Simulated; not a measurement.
# La4Fe4O12, PBE +U: a self-consistent calculation at fixed positions

Program: an electronic-structure code (development build), plane waves with its own PAW datasets. The cell matches entry 1561808 of the Crystallography Open Database, at 1.035 times its volume per atom.

## Input

Lengths are in Å, energies in eV and positions fractional. Keys for the starting density, mixing and convergence are left out.

```yaml
crystal:
  lattice:
    - [2.84679256, 1.64359493, 4.61350007]
    - [-2.84679256, 1.64359493, 4.61350007]
    - [0.0, -6.57437972, 9.22700015]
  atoms:
    - { symbol: La, position: [0.25, 0.25, 0.125] }
    - { symbol: La, position: [0.25, 0.25, 0.625] }
    - { symbol: La, position: [0.75, 0.75, 0.375] }
    - { symbol: La, position: [0.75, 0.75, 0.875] }
    - { symbol: Fe, position: [0.0, 0.0, 0.0], spin: 4.0 }
    - { symbol: Fe, position: [0.0, 0.0, 0.5], spin: 4.0 }
    - { symbol: Fe, position: [0.5, 0.5, 0.25], spin: -4.0 }
    - { symbol: Fe, position: [0.5, 0.5, 0.75], spin: -4.0 }
    - { symbol: O, position: [0.30786, 0.19204, 0.375] }
    - { symbol: O, position: [0.30786, 0.19204, 0.875] }
    - { symbol: O, position: [0.75, 0.30786, 0.09602] }
    - { symbol: O, position: [0.75, 0.30786, 0.59602] }
    - { symbol: O, position: [0.19204, 0.75, 0.15393] }
    - { symbol: O, position: [0.19204, 0.75, 0.65393] }
    - { symbol: O, position: [0.69214, 0.80796, 0.125] }
    - { symbol: O, position: [0.69214, 0.80796, 0.625] }
    - { symbol: O, position: [0.25, 0.69214, 0.40398] }
    - { symbol: O, position: [0.25, 0.69214, 0.90398] }
    - { symbol: O, position: [0.80796, 0.25, 0.34607] }
    - { symbol: O, position: [0.80796, 0.25, 0.84607] }
kpoints:
  mp_grid: { grid: [4, 4, 2], shift: [0.5, 0.5, 0.5] }
magnetization:
  spin_polarized: true
scf:
  occupations: { method: gaussian, width: 0.1238 }
hamiltonian:
  pseudopotentials: { kind: paw }
  xc: pbe
  hubbard:
    projectors: all-electron-ortho-atomic
    sites: [{ species: Fe, l: d, u_eff: 4.22 }]
basis:
  ecutwfc: 420
```

## Result

- Free energy: -49742.3473 eV per cell, -2487.1174 eV per atom (its zero depends on the PAW datasets)
- Energy extrapolated to zero smearing: -49742.3473 eV per cell
- Valence electrons: 180
- k-points at the start of the run: 16
- Spin: collinear
- Total spin moment of the cell: about 0.0 μB

Electrons near each atom are the smooth valence density's integral over a sphere (radii in Å: La 1.40, Fe 1.40, O 0.95). The spheres may overlap, only waves up to 11 Å⁻¹ are summed, and the values aren't ionic charges. The spin moments are the program's own, from other spheres that don't overlap.

| Atom | Electrons | Spin moment, μB |
|---|---|---|
| La 1 | 8.08 | 0.00 |
| La 2 | 8.08 | 0.00 |
| La 3 | 8.08 | 0.00 |
| La 4 | 8.08 | 0.00 |
| Fe 5 | 15.72 | 3.86 |
| Fe 6 | 15.72 | 3.86 |
| Fe 7 | 15.72 | -3.86 |
| Fe 8 | 15.72 | -3.86 |
| O 9 | 5.67 | 0.00 |
| O 10 | 5.67 | 0.00 |
| O 11 | 5.67 | 0.00 |
| O 12 | 5.67 | 0.00 |
| O 13 | 5.67 | 0.00 |
| O 14 | 5.67 | 0.00 |
| O 15 | 5.67 | 0.00 |
| O 16 | 5.67 | 0.00 |
| O 17 | 5.67 | 0.00 |
| O 18 | 5.67 | 0.00 |
| O 19 | 5.67 | 0.00 |
| O 20 | 5.67 | 0.00 |

Long-wave Fourier components of the smooth valence density, as its integral over the cell times exp(-iG·r), in electrons:

| h k l | d, Å | Re | Im |
|---|---|---|---|
| 1 1 2 | 4.614 | 0.04 | 0.00 |
| 0 1 2 | 4.016 | 45.3 | 0.00 |
| 1 0 2 | 4.016 | 45.3 | 0.00 |
| 1 1 0 | 4.016 | 45.3 | 0.00 |
| 1 -1 0 | 2.847 | 38.2 | 0.00 |
| 0 1 -2 | 2.847 | 38.2 | 0.00 |
| 1 0 -2 | 2.847 | 38.2 | 0.00 |
| 1 2 2 | 2.832 | 42.5 | 0.00 |
| 2 1 2 | 2.832 | 42.5 | 0.00 |
| 1 1 4 | 2.832 | 42.5 | 0.00 |
| 0 2 2 | 2.423 | 21.1 | 0.00 |
| 2 0 2 | 2.423 | -21.1 | 0.00 |
| 1 0 4 | 2.423 | 21.1 | 0.00 |
| 0 1 4 | 2.423 | -21.1 | 0.00 |

This state isn't known to be the ground state.
